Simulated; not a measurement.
# O4Cs4Cu4, PBE +U: a self-consistent calculation at fixed positions

Program: an electronic-structure code (development build), plane waves with its own PAW datasets. The cell matches entry 1536681 of the Crystallography Open Database, at 1.037 times its volume per atom.

## Input

Lengths are in Å, energies in eV and positions fractional. Keys for the starting density, mixing and convergence are left out.

```yaml
crystal:
  lattice:
    - [-5.14726158, 5.18065907, 2.98502714]
    - [0.0, -5.18065907, 2.98502714]
    - [-5.14726158, -5.18065907, -2.98502714]
  atoms:
    - { symbol: O, position: [0.30895, 0.1337, 0.44105] }
    - { symbol: O, position: [0.80895, 0.1337, 0.94105] }
    - { symbol: O, position: [0.19185, 0.8679, 0.05815] }
    - { symbol: O, position: [0.69185, 0.8679, 0.55815] }
    - { symbol: Cs, position: [0.03875, 0.6725, 0.71125] }
    - { symbol: Cs, position: [0.53875, 0.6725, 0.21125] }
    - { symbol: Cs, position: [0.46125, 0.3275, 0.78875] }
    - { symbol: Cs, position: [0.96125, 0.3275, 0.28875] }
    - { symbol: Cu, position: [0.0031, 0.0062, 0.9969] }
    - { symbol: Cu, position: [0.5031, 0.0062, 0.4969] }
    - { symbol: Cu, position: [0.2531, 0.0062, 0.2469] }
    - { symbol: Cu, position: [0.7531, 0.0062, 0.7469] }
kpoints:
  mp_grid: { grid: [3, 4, 3], shift: [0.0, 0.5, 0.0] }
magnetization:
  spin_polarized: true
scf:
  occupations: { method: gaussian, width: 0.2772 }
hamiltonian:
  pseudopotentials: { kind: paw }
  xc: pbe
  hubbard:
    projectors: all-electron-ortho-atomic
    sites: [{ species: Cu, l: d, u_eff: 1.09 }]
basis:
  ecutwfc: 420
```

## Result

- Free energy: -51454.3099 eV per cell, -4287.8592 eV per atom (its zero depends on the PAW datasets)
- Energy extrapolated to zero smearing: -51454.3098 eV per cell
- Valence electrons: 136
- k-points at the start of the run: 12
- Spin: collinear, with every site's spin moment under 0.01 μB

Electrons near each atom are the smooth valence density's integral over a sphere (radii in Å: O 0.95, Cs 1.40, Cu 1.40). The spheres may overlap, only waves up to 11 Å⁻¹ are summed, and the values aren't ionic charges.

| Atom | Electrons |
|---|---|
| O 1 | 5.59 |
| O 2 | 5.59 |
| O 3 | 5.59 |
| O 4 | 5.59 |
| Cs 5 | 6.71 |
| Cs 6 | 6.71 |
| Cs 7 | 6.71 |
| Cs 8 | 6.71 |
| Cu 9 | 18.94 |
| Cu 10 | 18.94 |
| Cu 11 | 18.94 |
| Cu 12 | 18.94 |

Long-wave Fourier components of the smooth valence density, as the integral over the cell of the density times exp(-iG·r), in electrons:

| h k l | d, Å | Re | Im |
|---|---|---|---|
| 1 -1 -1 | 5.181 | 52.8 | 0.00 |
| 0 1 0 | 5.173 | 72.7 | -2.76 |
| 1 0 -1 | 5.173 | 72.7 | -2.76 |
| 0 1 2 | 3.651 | 34.1 | 0.00 |
| 2 -1 0 | 3.651 | -34.1 | 0.00 |
| 0 0 2 | 3.649 | 0.15 | 0.07 |
| 1 -1 1 | 3.649 | -0.15 | -0.07 |
| 2 0 0 | 3.649 | -0.15 | 0.07 |
| 1 1 1 | 3.649 | 0.15 | -0.07 |
| 1 -2 -1 | 2.990 | 55.3 | 2.20 |
| 2 -1 -2 | 2.990 | 55.3 | -2.20 |
| 1 1 -1 | 2.985 | 87.3 | -4.70 |
| 2 -2 -2 | 2.590 | 35.2 | 0.00 |
| 0 2 0 | 2.586 | 47.3 | -4.17 |

This state isn't known to be the ground state.
